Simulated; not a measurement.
# MgRh6Cu4, r2SCAN: a self-consistent calculation at fixed positions

Program: an electronic-structure code (development build), plane waves with its own PAW datasets. The cell is a known structure type with other elements put in, at an estimated volume. It was generated, and needn't be a real material.

## Input

Lengths are in Å, energies in eV and positions fractional. Keys for the starting density, mixing and convergence are left out.

```yaml
crystal:
  lattice:
    - [3.379857, 5.854083, 0.0]
    - [-3.379857, 5.854083, 0.0]
    - [0.0, 0.0, 3.358009]
  atoms:
    - { symbol: Mg, position: [0.0, 0.0, 0.0] }
    - { symbol: Rh, position: [0.5346, 0.9308, 0.0] }
    - { symbol: Rh, position: [0.9308, 0.5346, 0.0] }
    - { symbol: Rh, position: [0.5346, 0.5346, 0.0] }
    - { symbol: Rh, position: [0.1939, 0.6122, 0.5] }
    - { symbol: Rh, position: [0.6122, 0.1939, 0.5] }
    - { symbol: Rh, position: [0.1939, 0.1939, 0.5] }
    - { symbol: Cu, position: [0.3333, 0.3334, 0.0] }
    - { symbol: Cu, position: [0.8133, 0.3734, 0.5] }
    - { symbol: Cu, position: [0.3734, 0.8133, 0.5] }
    - { symbol: Cu, position: [0.8133, 0.8133, 0.5] }
kpoints:
  mp_grid: { grid: [3, 3, 5], shift: [0.0, 0.0, 0.5] }
magnetization:
  spin_polarized: false
scf:
  occupations: { method: fermi_dirac }
  lower_state_search: "off"
hamiltonian:
  pseudopotentials: { kind: paw }
  xc: r2scan
basis:
  ecutwfc: 500
```

## Result

- Free energy: -66936.7944 eV per cell, -6085.1631 eV per atom (its zero depends on the PAW datasets)
- Energy extrapolated to zero smearing: -66936.5784 eV per cell
- Valence electrons: 188
- k-points at the start of the run: 12
- Spin: not polarised

Electrons near each atom are the smooth valence density's integral over a sphere (radii in Å: Mg 1.40, Rh 1.40, Cu 1.40). The spheres may overlap, only waves up to 11 Å⁻¹ are summed, and the values aren't ionic charges.

| Atom | Electrons |
|---|---|
| Mg 1 | 9.08 |
| Rh 2 | 16.75 |
| Rh 3 | 16.75 |
| Rh 4 | 16.75 |
| Rh 5 | 16.81 |
| Rh 6 | 16.81 |
| Rh 7 | 16.81 |
| Cu 8 | 20.05 |
| Cu 9 | 19.71 |
| Cu 10 | 19.71 |
| Cu 11 | 19.71 |

Long-wave Fourier components of the smooth valence density, as its integral over the cell times exp(-iG·r), in electrons:

| h k l | d, Å | Re | Im |
|---|---|---|---|
| 0 1 0 | 5.854 | -15.2 | -0.99 |
| 1 0 0 | 5.854 | -15.2 | -1.00 |
| 1 1 0 | 5.854 | -15.2 | 1.00 |
| 1 2 0 | 3.380 | -6.02 | -0.01 |
| 1 -1 0 | 3.380 | -6.02 | 0.01 |
| 2 1 0 | 3.380 | -6.02 | 0.00 |
| 0 0 1 | 3.358 | -23.1 | 0.00 |
| 0 2 0 | 2.927 | -9.17 | 22.7 |
| 2 0 0 | 2.927 | -9.18 | 22.7 |
| 2 2 0 | 2.927 | -9.18 | -22.7 |
| 0 1 1 | 2.913 | -11.5 | -6.91 |
| 0 1 -1 | 2.913 | -11.5 | -6.91 |
| 1 0 1 | 2.913 | -11.5 | -6.91 |
| 1 0 -1 | 2.913 | -11.5 | -6.91 |

This state isn't known to be the ground state.
